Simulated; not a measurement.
# Tl3Y, PBE: a self-consistent calculation at fixed positions

Program: an electronic-structure code (development build), plane waves with its own PAW datasets. The cell is a slab in vacuum. It was generated, and needn't be a real material.

## Input

Lengths are in Å, energies in eV and positions fractional. Keys for the starting density, mixing and convergence are left out.

```yaml
crystal:
  lattice:
    - [4.913321, 0.0, 0.0]
    - [-0.103098, 4.853979, 0.0]
    - [0.0, 0.0, 16.789215]
  atoms:
    - { symbol: Tl, position: [0.524435, 0.557435, 0.206578] }
    - { symbol: Tl, position: [0.001743, 0.514776, 0.084393] }
    - { symbol: Tl, position: [0.56355, 0.010588, 0.076269] }
    - { symbol: "Y", position: [0.030542, 0.0562, 0.205854] }
kpoints:
  mp_grid: { grid: [4, 4, 1], shift: [0.5, 0.0, 0.0] }
magnetization:
  spin_polarized: false
scf:
  occupations: { method: fermi_dirac }
  lower_state_search: "off"
hamiltonian:
  pseudopotentials: { kind: paw }
  xc: pbe
basis:
  ecutwfc: 420
```

## Result

- Free energy: -38179.8544 eV per cell, -9544.9636 eV per atom (its zero depends on the PAW datasets)
- Energy extrapolated to zero smearing: -38179.7980 eV per cell
- Valence electrons: 50
- k-points at the start of the run: 8
- Spin: not polarised

Electrons near each atom are the smooth valence density's integral over a sphere (radii in Å: Tl 1.40, Y 1.40). The spheres may overlap, only waves up to 11 Å⁻¹ are summed, and the values aren't ionic charges.

| Atom | Electrons |
|---|---|
| Tl 1 | 11.31 |
| Tl 2 | 11.31 |
| Tl 3 | 11.27 |
| Y 4 | 8.76 |

Long-wave Fourier components of the smooth valence density, as its integral over the cell times exp(-iG·r), in electrons:

| h k l | d, Å | Re | Im |
|---|---|---|---|
| 0 0 1 | 16.789 | 28.6 | -34.7 |
| 0 0 2 | 8.395 | -5.79 | -31.4 |
| 0 0 3 | 5.596 | -12.9 | -8.17 |
| 1 0 0 | 4.912 | -1.51 | 3.80 |
| 0 1 0 | 4.854 | -2.07 | 1.09 |
| 1 0 1 | 4.715 | 1.76 | 4.72 |
| 1 0 -1 | 4.715 | -1.75 | 1.80 |
| 0 1 1 | 4.663 | 0.81 | 2.85 |
| 0 1 -1 | 4.663 | -1.12 | -2.09 |
| 1 0 2 | 4.240 | 4.51 | 1.75 |
| 1 0 -2 | 4.240 | -1.18 | 2.09 |
| 0 1 2 | 4.202 | 3.23 | 0.67 |
| 0 1 -2 | 4.202 | 2.06 | -1.99 |
| 0 0 4 | 4.197 | -0.53 | -1.76 |

This state isn't known to be the ground state.
